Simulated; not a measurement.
# NiAg2O2, a composed functional: a self-consistent calculation at fixed positions

Program: an electronic-structure code (development build), plane waves with its own PAW datasets. The cell matches entry 1509683 of the Crystallography Open Database, at 0.965 times its volume per atom.

## Input

Lengths are in Å, energies in eV and positions fractional. Keys for the starting density, mixing and convergence are left out.

```yaml
crystal:
  lattice:
    - [1.44229262, 0.83270871, 7.91507545]
    - [-1.44229262, 0.83270871, 7.91507545]
    - [0.0, -1.66541741, 7.91507545]
  atoms:
    - { symbol: Ni, position: [0.0, 0.0, 0.0], spin: 2.0 }
    - { symbol: Ag, position: [0.21395, 0.21395, 0.21395] }
    - { symbol: Ag, position: [0.78605, 0.78605, 0.78605] }
    - { symbol: O, position: [0.37589, 0.37589, 0.37589] }
    - { symbol: O, position: [0.62411, 0.62411, 0.62411] }
kpoints:
  mp_grid: { grid: [7, 7, 7], shift: [0, 0, 0] }
magnetization:
  spin_polarized: true
scf:
  occupations: { method: cold, width: 0.2106 }
hamiltonian:
  pseudopotentials: { kind: paw }
  xc:
    exchange: pbe
    correlation: pbe
    exx: { coeff: 0.478, omega: 0.129 }
basis:
  ecutwfc: 420
```

## Result

- Free energy: -22162.1497 eV per cell, -4432.4299 eV per atom (its zero depends on the PAW datasets)
- Energy extrapolated to zero smearing: -22162.1495 eV per cell
- Valence electrons: 68
- k-points at the start of the run: 44
- Spin: collinear
- Total spin moment of the cell: about 1.2 μB

Electrons near each atom are the smooth valence density's integral over a sphere (radii in Å: Ni 1.38, Ag 1.40, O 0.95). The spheres may overlap, only waves up to 11 Å⁻¹ are summed, and the values aren't ionic charges. The spin moments are the program's own, from other spheres that don't overlap.

| Atom | Electrons | Spin moment, μB |
|---|---|---|
| Ni 1 | 18.41 | 1.50 |
| Ag 2 | 18.08 | -0.01 |
| Ag 3 | 18.08 | -0.01 |
| O 4 | 5.73 | -0.20 |
| O 5 | 5.73 | -0.20 |

Long-wave Fourier components of the smooth valence density, as its integral over the cell times exp(-iG·r), in electrons:

| h k l | d, Å | Re | Im |
|---|---|---|---|
| 1 1 1 | 7.915 | 2.82 | 0.00 |
| 2 2 2 | 3.958 | 8.50 | 0.00 |
| 3 3 3 | 2.638 | 26.8 | 0.00 |
| 0 1 0 | 2.484 | 11.5 | 0.00 |
| 1 0 0 | 2.484 | 11.5 | 0.00 |
| 0 0 1 | 2.484 | 11.5 | 0.00 |
| 0 1 1 | 2.445 | -7.02 | 0.00 |
| 1 0 1 | 2.445 | -7.02 | 0.00 |
| 1 1 0 | 2.445 | -7.02 | 0.00 |
| 1 2 1 | 2.303 | 16.8 | 0.00 |
| 2 1 1 | 2.303 | 16.8 | 0.00 |
| 1 1 2 | 2.303 | 16.8 | 0.00 |
| 1 2 2 | 2.211 | 33.7 | 0.00 |
| 2 1 2 | 2.211 | 33.7 | 0.00 |

This state isn't known to be the ground state.
